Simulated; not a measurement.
# Mg2Cu4N6, PBE: a self-consistent calculation at fixed positions

Program: an electronic-structure code (development build), plane waves with its own PAW datasets. The cell is a known structure type with other elements put in, then strained and with its atoms displaced. It was generated, and needn't be a real material.

## Input

Lengths are in Å, energies in eV and positions fractional. Keys for the starting density, mixing and convergence are left out.

```yaml
crystal:
  lattice:
    - [4.068662, 0.046549, 0.076879]
    - [0.108808, 9.495098, 0.066004]
    - [0.061311, 0.022519, 3.199047]
  atoms:
    - { symbol: Mg, position: [0.260748, 0.255956, 0.340494] }
    - { symbol: Mg, position: [0.724441, 0.752968, 0.62494] }
    - { symbol: Cu, position: [0.734166, 0.078404, 0.813405] }
    - { symbol: Cu, position: [0.740766, 0.425298, 0.824123] }
    - { symbol: Cu, position: [0.266779, 0.923768, 0.172454] }
    - { symbol: Cu, position: [0.242985, 0.576208, 0.166438] }
    - { symbol: "N", position: [0.754467, 0.23744, 0.473562] }
    - { symbol: "N", position: [0.250997, 0.750681, 0.526792] }
    - { symbol: "N", position: [0.242443, 0.080112, 0.90149] }
    - { symbol: "N", position: [0.253417, 0.411864, 0.864874] }
    - { symbol: "N", position: [0.746364, 0.924237, 0.089539] }
    - { symbol: "N", position: [0.743485, 0.579174, 0.108372] }
kpoints:
  mp_grid: { grid: [5, 2, 6], shift: [0.0, 0.0, 0.5] }
magnetization:
  spin_polarized: false
scf:
  occupations: { method: gaussian, width: 0.0246 }
  lower_state_search: "off"
hamiltonian:
  pseudopotentials: { kind: paw }
  xc: pbe
basis:
  ecutwfc: 420
```

## Result

- Free energy: -32643.2641 eV per cell, -2720.2720 eV per atom (its zero depends on the PAW datasets)
- Energy extrapolated to zero smearing: -32643.2611 eV per cell
- Valence electrons: 126
- k-points at the start of the run: 30
- Spin: not polarised

Electrons near each atom are the smooth valence density's integral over a sphere (radii in Å: Mg 1.40, Cu 1.40, N 1.02). The spheres may overlap, only waves up to 11 Å⁻¹ are summed, and the values aren't ionic charges.

| Atom | Electrons |
|---|---|
| Mg 1 | 9.60 |
| Mg 2 | 9.57 |
| Cu 3 | 19.70 |
| Cu 4 | 19.30 |
| Cu 5 | 19.49 |
| Cu 6 | 19.12 |
| N 7 | 4.77 |
| N 8 | 4.74 |
| N 9 | 4.87 |
| N 10 | 4.81 |
| N 11 | 4.91 |
| N 12 | 4.85 |

Long-wave Fourier components of the smooth valence density, as its integral over the cell times exp(-iG·r), in electrons:

| h k l | d, Å | Re | Im |
|---|---|---|---|
| 0 1 0 | 9.493 | 0.19 | -0.40 |
| 0 2 0 | 4.746 | 22.0 | -0.02 |
| 1 0 0 | 4.066 | -5.41 | -0.13 |
| 1 1 0 | 3.768 | 11.4 | 0.23 |
| 1 -1 0 | 3.707 | -16.0 | 0.86 |
| 0 0 1 | 3.197 | 21.5 | 0.57 |
| 0 3 0 | 3.164 | -0.75 | -0.15 |
| 1 2 0 | 3.123 | 1.06 | -1.00 |
| 1 -2 0 | 3.054 | -1.71 | 2.01 |
| 0 1 1 | 3.042 | 15.0 | -0.22 |
| 0 1 -1 | 3.018 | -16.5 | -0.38 |
| 0 2 1 | 2.668 | 33.6 | 1.28 |
| 0 2 -1 | 2.635 | 33.0 | -1.28 |
| 1 0 1 | 2.561 | -49.7 | -3.83 |

This state isn't known to be the ground state.
